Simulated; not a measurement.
# F6TiRb2In, a composed functional: a self-consistent calculation at fixed positions

Program: an electronic-structure code (development build), plane waves with its own PAW datasets. The cell is a known structure type with other elements put in, at an estimated volume. It was generated, and needn't be a real material.

## Input

Lengths are in Å, energies in eV and positions fractional. Keys for the starting density, mixing and convergence are left out.

```yaml
crystal:
  lattice:
    - [0.0, 4.339462, 4.339462]
    - [4.339462, 0.0, 4.339462]
    - [4.339462, 4.339462, 0.0]
  atoms:
    - { symbol: F, position: [0.7807, 0.2193, 0.2193] }
    - { symbol: F, position: [0.2193, 0.7807, 0.2193] }
    - { symbol: F, position: [0.2193, 0.7807, 0.7807] }
    - { symbol: F, position: [0.7807, 0.2193, 0.7807] }
    - { symbol: F, position: [0.2193, 0.2193, 0.7807] }
    - { symbol: F, position: [0.7807, 0.7807, 0.2193] }
    - { symbol: Ti, position: [0.0, 0.0, 0.0] }
    - { symbol: Rb, position: [0.25, 0.25, 0.25] }
    - { symbol: Rb, position: [0.75, 0.75, 0.75] }
    - { symbol: In, position: [0.5, 0.5, 0.5] }
kpoints:
  mp_grid: { grid: [4, 4, 4], shift: [0.0, 0.0, 0.0] }
magnetization:
  spin_polarized: false
scf:
  occupations: { method: fermi_dirac }
  lower_state_search: "off"
hamiltonian:
  pseudopotentials: { kind: paw }
  xc: { exchange: { rpbe: 0.75, slater: 0.25 }, correlation: pbe }
basis:
  ecutwfc: 420
```

## Result

- Free energy: -19348.5765 eV per cell, -1934.8577 eV per atom (its zero depends on the PAW datasets)
- Energy extrapolated to zero smearing: -19348.4459 eV per cell
- Valence electrons: 85
- k-points at the start of the run: 8
- Spin: not polarised

Electrons near each atom are the smooth valence density's integral over a sphere (radii in Å: F 0.96, Ti 1.40, Rb 1.40, In 1.40). The spheres may overlap, only waves up to 11 Å⁻¹ are summed, and the values aren't ionic charges.

| Atom | Electrons |
|---|---|
| F 1 | 6.74 |
| F 2 | 6.74 |
| F 3 | 6.74 |
| F 4 | 6.74 |
| F 5 | 6.74 |
| F 6 | 6.74 |
| Ti 7 | 12.34 |
| Rb 8 | 7.46 |
| Rb 9 | 7.46 |
| In 10 | 11.40 |

Long-wave Fourier components of the smooth valence density, as its integral over the cell times exp(-iG·r), in electrons:

| h k l | d, Å | Re | Im |
|---|---|---|---|
| 0 0 1 | 5.011 | 6.70 | 0.00 |
| 0 1 0 | 5.011 | 6.70 | 0.00 |
| 1 0 0 | 5.011 | 6.70 | 0.00 |
| 1 1 1 | 5.011 | 6.70 | 0.00 |
| 0 1 1 | 4.340 | 20.4 | 0.00 |
| 1 0 1 | 4.340 | 20.4 | 0.00 |
| 1 1 0 | 4.340 | 20.4 | 0.00 |
| 0 1 -1 | 3.068 | 14.2 | 0.00 |
| 1 0 -1 | 3.068 | 14.2 | 0.00 |
| 1 1 2 | 3.068 | 14.2 | 0.00 |
| 1 2 1 | 3.068 | 14.2 | 0.00 |
| 1 -1 0 | 3.068 | 14.2 | 0.00 |
| 2 1 1 | 3.068 | 14.2 | 0.00 |
| 0 1 2 | 2.617 | -1.85 | 0.00 |

This state isn't known to be the ground state.
